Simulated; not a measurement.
# C2PH5, r2SCAN: a self-consistent calculation at fixed positions

Program: an electronic-structure code (development build), plane waves with its own PAW datasets. The system is an isolated atom, molecule or cluster in a periodic box.

## Input

Lengths are in Å, energies in eV and positions fractional. Keys for the starting density, mixing and convergence are left out.

```yaml
crystal:
  lattice:
    - [15.043253, 0.0, 0.0]
    - [0.0, 14.248237, 0.0]
    - [0.0, 0.0, 15.68522]
  atoms:
    - { symbol: C, position: [0.435060588, 0.486425065, 0.580230539] }
    - { symbol: P, position: [0.479356636, 0.565271144, 0.517562024] }
    - { symbol: C, position: [0.556503117, 0.531016409, 0.436099641] }
    - { symbol: H, position: [0.464663908, 0.413150058, 0.567445204] }
    - { symbol: H, position: [0.39131563, 0.504405384, 0.62470018] }
    - { symbol: H, position: [0.530367683, 0.530926329, 0.37529982] }
    - { symbol: H, position: [0.60868437, 0.586849942, 0.434198461] }
    - { symbol: H, position: [0.587190783, 0.466995618, 0.447170487] }
kpoints:
  mp_grid: { grid: [1, 1, 1], shift: [0.0, 0.0, 0.0] }
magnetization:
  spin_polarized: false
scf:
  occupations: { method: fermi_dirac }
  lower_state_search: "off"
hamiltonian:
  pseudopotentials: { kind: paw }
  xc: r2scan
basis:
  ecutwfc: 500
```

## Result

- Free energy: -1341.0458 eV per cell, -167.6307 eV per atom (its zero depends on the PAW datasets)
- Energy extrapolated to zero smearing: -1341.0458 eV per cell
- Valence electrons: 18
- k-points at the start of the run: 1
- Spin: not polarised

Electrons near each atom are the smooth valence density's integral over a sphere (radii in Å: C 1.06, P 1.39, H 0.66). The spheres may overlap, only waves up to 11 Å⁻¹ are summed, and the values aren't ionic charges.

| Atom | Electrons |
|---|---|
| C 1 | 4.41 |
| P 2 | 5.30 |
| C 3 | 4.67 |
| H 4 | 0.79 |
| H 5 | 0.99 |
| H 6 | 0.94 |
| H 7 | 0.84 |
| H 8 | 0.94 |

Long-wave Fourier components of the smooth valence density, as the integral over the cell of the density times exp(-iG·r), in electrons:

| h k l | d, Å | Re | Im |
|---|---|---|---|
| 0 0 1 | 15.685 | -16.0 | 0.64 |
| 1 0 0 | 15.043 | -16.3 | -0.41 |
| 0 1 0 | 14.248 | -16.6 | 2.43 |
| 1 0 1 | 10.857 | 16.8 | -0.29 |
| 1 0 -1 | 10.857 | 12.2 | 0.80 |
| 0 1 1 | 10.546 | 15.4 | -2.87 |
| 0 1 -1 | 10.546 | 14.1 | -1.69 |
| 1 1 0 | 10.345 | 14.6 | -1.84 |
| 1 -1 0 | 10.345 | 15.5 | 2.63 |
| 1 1 1 | 8.636 | -15.8 | 2.48 |
| 1 1 -1 | 8.636 | -10.2 | 1.24 |
| 1 -1 1 | 8.636 | -15.4 | -1.97 |
| 1 -1 -1 | 8.636 | -12.1 | -2.69 |
| 0 0 2 | 7.843 | 10.8 | -0.92 |

This state isn't known to be the ground state.
